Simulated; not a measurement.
# O4Ag2Cu2, PBE +U: a self-consistent calculation at fixed positions

Program: an electronic-structure code (development build), plane waves with its own PAW datasets. The cell matches entry 1509289 of the Crystallography Open Database, at 1.006 times its volume per atom.

## Input

Lengths are in Å, energies in eV and positions fractional. Keys for the starting density, mixing and convergence are left out.

```yaml
crystal:
  lattice:
    - [3.04354963, 1.4070581, 0.0]
    - [6.08709926, -2.8141162, 0.0]
    - [1.81696246, 0.0, -5.59635218]
  atoms:
    - { symbol: O, position: [0.1457, 0.07285, 0.301] }
    - { symbol: O, position: [0.1457, 0.57285, 0.301] }
    - { symbol: O, position: [0.8543, 0.42715, 0.699] }
    - { symbol: O, position: [0.8543, 0.92715, 0.699] }
    - { symbol: Ag, position: [0.0, 0.0, 0.0] }
    - { symbol: Ag, position: [0.0, 0.5, 0.0] }
    - { symbol: Cu, position: [0.5, 0.25, 0.5] }
    - { symbol: Cu, position: [0.5, 0.75, 0.5] }
kpoints:
  mp_grid: { grid: [7, 4, 3], shift: [0.0, 0.5, 0.0] }
magnetization:
  spin_polarized: true
scf:
  occupations: { method: fermi_dirac, width: 0.0327 }
hamiltonian:
  pseudopotentials: { kind: paw }
  xc: pbe
  hubbard: { projectors: atomic, sites: [{ species: Cu, l: d, u_eff: 3.27 }] }
basis:
  ecutwfc: 420
```

## Result

- Free energy: -30692.5137 eV per cell, -3836.5642 eV per atom (its zero depends on the PAW datasets)
- Energy extrapolated to zero smearing: -30692.5104 eV per cell
- Valence electrons: 100
- k-points at the start of the run: 42
- Spin: collinear, with every site's spin moment under 0.01 μB

Electrons near each atom are the smooth valence density's integral over a sphere (radii in Å: O 0.95, Ag 1.40, Cu 1.40). The spheres may overlap, only waves up to 11 Å⁻¹ are summed, and the values aren't ionic charges.

| Atom | Electrons |
|---|---|
| O 1 | 5.58 |
| O 2 | 5.58 |
| O 3 | 5.58 |
| O 4 | 5.58 |
| Ag 5 | 17.96 |
| Ag 6 | 17.96 |
| Cu 7 | 19.56 |
| Cu 8 | 19.56 |

Long-wave Fourier components of the smooth valence density, as its integral over the cell times exp(-iG·r), in electrons:

| h k l | d, Å | Re | Im |
|---|---|---|---|
| 0 0 1 | 5.596 | -8.28 | 0.00 |
| 1 2 1 | 2.973 | -18.2 | 0.00 |
| 1 2 0 | 2.895 | 48.5 | 0.00 |
| 0 0 2 | 2.798 | 38.4 | 0.00 |
| 0 2 0 | 2.531 | 4.78 | 0.00 |
| 1 0 0 | 2.531 | 4.78 | 0.00 |
| 0 2 1 | 2.433 | 33.0 | 0.00 |
| 1 0 1 | 2.433 | 33.0 | 0.00 |
| 1 2 2 | 2.420 | 58.5 | 0.00 |
| 1 2 -1 | 2.298 | 8.90 | 0.00 |
| 0 2 -1 | 2.197 | 50.9 | 0.00 |
| 1 0 -1 | 2.197 | 50.9 | 0.00 |
| 0 2 2 | 2.017 | -5.98 | 0.00 |
| 1 0 2 | 2.017 | -5.98 | 0.00 |

This state isn't known to be the ground state.
